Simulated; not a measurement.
# K2Cd, r2SCAN: a self-consistent calculation at fixed positions

Program: an electronic-structure code (development build), plane waves with its own PAW datasets. The cell is a known structure type with other elements put in, then strained and with its atoms displaced. It was generated, and needn't be a real material.

## Input

Lengths are in Å, energies in eV and positions fractional. Keys for the starting density, mixing and convergence are left out.

```yaml
crystal:
  lattice:
    - [0.00082, 4.291674, -0.000182]
    - [4.291674, 0.00082, -0.000285]
    - [2.146762, 2.146575, -7.762523]
  atoms:
    - { symbol: K, position: [0.393011, 0.359505, 0.24181] }
    - { symbol: K, position: [0.682276, 0.653266, 0.721299] }
    - { symbol: Cd, position: [0.940853, 0.079427, 0.009143] }
kpoints:
  mp_grid: { grid: [4, 4, 3], shift: [0.5, 0.5, 0.0] }
magnetization:
  spin_polarized: false
scf:
  occupations: { method: cold, width: 0.0139 }
  lower_state_search: "off"
hamiltonian:
  pseudopotentials: { kind: paw }
  xc: r2scan
basis:
  ecutwfc: 500
```

## Result

- Free energy: -11352.7616 eV per cell, -3784.2539 eV per atom (its zero depends on the PAW datasets)
- Energy extrapolated to zero smearing: -11352.7615 eV per cell
- Valence electrons: 38
- k-points at the start of the run: 24
- Spin: not polarised

Electrons near each atom are the smooth valence density's integral over a sphere (radii in Å: K 1.40, Cd 1.40). The spheres may overlap, only waves up to 11 Å⁻¹ are summed, and the values aren't ionic charges.

| Atom | Electrons |
|---|---|
| K 1 | 7.84 |
| K 2 | 7.82 |
| Cd 3 | 18.67 |

Long-wave Fourier components of the smooth valence density, as its integral over the cell times exp(-iG·r), in electrons:

| h k l | d, Å | Re | Im |
|---|---|---|---|
| 0 0 1 | 7.762 | 17.7 | -1.20 |
| 0 1 1 | 4.137 | 4.09 | -9.18 |
| 1 0 1 | 4.137 | 5.88 | 6.08 |
| 1 0 0 | 4.136 | 7.38 | 7.63 |
| 0 1 0 | 4.136 | 6.44 | -7.36 |
| 0 0 2 | 3.881 | 3.76 | -4.53 |
| 0 1 2 | 3.304 | 19.1 | -6.80 |
| 1 0 2 | 3.304 | 21.5 | 3.60 |
| 1 0 -1 | 3.303 | 21.4 | 2.86 |
| 0 1 -1 | 3.303 | 21.9 | -7.53 |
| 1 1 1 | 3.035 | 23.2 | -4.09 |
| 1 -1 0 | 3.034 | 18.7 | 8.41 |
| 1 1 2 | 2.827 | 13.7 | -3.15 |
| 1 1 0 | 2.827 | 10.4 | -0.96 |

This state isn't known to be the ground state.
